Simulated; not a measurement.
# GeBaP2O8, r2SCAN: a self-consistent calculation at fixed positions

Program: an electronic-structure code (development build), plane waves with its own PAW datasets. The cell matches entry 1563126 of the Crystallography Open Database, at 1.006 times its volume per atom.

## Input

Lengths are in Å, energies in eV and positions fractional. Keys for the starting density, mixing and convergence are left out.

```yaml
crystal:
  lattice:
    - [3.992056, 2.543269, 0.0]
    - [3.992056, -2.543269, 0.0]
    - [0.667623, 0.0, -7.702192]
  atoms:
    - { symbol: Ge, position: [0.0, 0.0, 0.0] }
    - { symbol: Ba, position: [0.0, 0.0, 0.5] }
    - { symbol: P, position: [0.36962, 0.36962, 0.80495] }
    - { symbol: P, position: [0.63038, 0.63038, 0.19505] }
    - { symbol: O, position: [0.2314, 0.2314, 0.9527] }
    - { symbol: O, position: [0.7686, 0.7686, 0.0473] }
    - { symbol: O, position: [0.3175, 0.3175, 0.6172] }
    - { symbol: O, position: [0.6825, 0.6825, 0.3828] }
    - { symbol: O, position: [0.7288, 0.2294, 0.826] }
    - { symbol: O, position: [0.7706, 0.2712, 0.174] }
    - { symbol: O, position: [0.2712, 0.7706, 0.174] }
    - { symbol: O, position: [0.2294, 0.7288, 0.826] }
kpoints:
  mp_grid: { grid: [4, 4, 3], shift: [0.5, 0.5, 0.0] }
magnetization:
  spin_polarized: false
scf:
  occupations: { method: fermi_dirac }
  lower_state_search: "off"
hamiltonian:
  pseudopotentials: { kind: paw }
  xc: r2scan
basis:
  ecutwfc: 500
```

## Result

- Free energy: -16344.2304 eV per cell, -1362.0192 eV per atom (its zero depends on the PAW datasets)
- Energy extrapolated to zero smearing: -16344.2304 eV per cell
- Valence electrons: 82
- k-points at the start of the run: 16
- Spin: not polarised

Electrons near each atom are the smooth valence density's integral over a sphere (radii in Å: Ge 1.40, Ba 1.40, P 1.39, O 0.95). The spheres may overlap, only waves up to 11 Å⁻¹ are summed, and the values aren't ionic charges.

| Atom | Electrons |
|---|---|
| Ge 1 | 14.61 |
| Ba 2 | 7.32 |
| P 3 | 9.64 |
| P 4 | 9.64 |
| O 5 | 6.02 |
| O 6 | 6.02 |
| O 7 | 5.89 |
| O 8 | 5.89 |
| O 9 | 5.98 |
| O 10 | 5.98 |
| O 11 | 5.98 |
| O 12 | 5.98 |

Long-wave Fourier components of the smooth valence density, as its integral over the cell times exp(-iG·r), in electrons:

| h k l | d, Å | Re | Im |
|---|---|---|---|
| 0 0 1 | 7.702 | 20.5 | 0.00 |
| 0 1 0 | 4.285 | 9.78 | 0.00 |
| 1 0 0 | 4.285 | 9.78 | 0.00 |
| 1 1 0 | 3.977 | 18.5 | 0.00 |
| 0 0 2 | 3.851 | 9.65 | 0.00 |
| 0 1 1 | 3.821 | 21.2 | 0.00 |
| 1 0 1 | 3.821 | 21.2 | 0.00 |
| 0 1 -1 | 3.673 | -3.23 | 0.00 |
| 1 0 -1 | 3.673 | -3.23 | 0.00 |
| 1 1 1 | 3.665 | -3.00 | 0.00 |
| 1 1 -1 | 3.416 | 22.3 | 0.00 |
| 0 1 2 | 2.933 | 12.6 | 0.00 |
| 1 0 2 | 2.933 | 12.6 | 0.00 |
| 1 1 2 | 2.894 | -2.68 | 0.00 |

This state isn't known to be the ground state.
